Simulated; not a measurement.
# PdSe2Rb, a composed functional: a self-consistent calculation at fixed positions

Program: an electronic-structure code (development build), plane waves with its own PAW datasets. The cell is a known structure type with other elements put in, then strained and with its atoms displaced. It was generated, and needn't be a real material.

## Input

Lengths are in Å, energies in eV and positions fractional. Keys for the starting density, mixing and convergence are left out.

```yaml
crystal:
  lattice:
    - [2.032214, 3.454363, -0.028605]
    - [-2.008478, 3.440659, -0.031044]
    - [-0.003329, -2.363047, 7.598631]
  atoms:
    - { symbol: Pd, position: [0.488554, 0.501611, 0.504432] }
    - { symbol: Se, position: [0.213326, 0.244143, 0.695844] }
    - { symbol: Se, position: [0.770267, 0.78022, 0.308052] }
    - { symbol: Rb, position: [0.987571, 0.027919, 0.008368] }
kpoints:
  mp_grid: { grid: [5, 5, 3], shift: [0.0, 0.5, 0.0] }
magnetization:
  spin_polarized: false
scf:
  occupations: { method: fermi_dirac, width: 0.0187 }
  lower_state_search: "off"
hamiltonian:
  pseudopotentials: { kind: paw }
  xc: { exchange: r2scan, correlation: pbesol }
basis:
  ecutwfc: 500
```

## Result

- Free energy: -21248.7917 eV per cell, -5312.1979 eV per atom (its zero depends on the PAW datasets)
- Energy extrapolated to zero smearing: -21248.7878 eV per cell
- Valence electrons: 59
- k-points at the start of the run: 38
- Spin: not polarised

Electrons near each atom are the smooth valence density's integral over a sphere (radii in Å: Pd 1.40, Se 1.40, Rb 1.40). The spheres may overlap, only waves up to 11 Å⁻¹ are summed, and the values aren't ionic charges.

| Atom | Electrons |
|---|---|
| Pd 1 | 16.98 |
| Se 2 | 14.92 |
| Se 3 | 14.93 |
| Rb 4 | 7.52 |

Long-wave Fourier components of the smooth valence density, as its integral over the cell times exp(-iG·r), in electrons:

| h k l | d, Å | Re | Im |
|---|---|---|---|
| 0 0 1 | 7.578 | -19.3 | 0.18 |
| 0 0 2 | 3.789 | -0.23 | -0.84 |
| 1 0 0 | 3.452 | -3.68 | -0.31 |
| 0 1 0 | 3.431 | -5.29 | -0.91 |
| 1 1 -1 | 3.417 | -6.40 | -1.37 |
| 1 0 -1 | 3.349 | -5.70 | 0.41 |
| 0 1 -1 | 3.333 | -5.37 | 1.10 |
| 1 1 0 | 3.283 | -5.06 | 0.86 |
| 1 1 -2 | 2.970 | 35.3 | 1.38 |
| 1 0 1 | 2.968 | 34.3 | 1.34 |
| 0 1 1 | 2.952 | 34.6 | -3.06 |
| 1 0 -2 | 2.782 | 3.17 | 0.07 |
| 0 1 -2 | 2.774 | 4.31 | -1.37 |
| 1 1 1 | 2.724 | 5.08 | -1.36 |

This state isn't known to be the ground state.
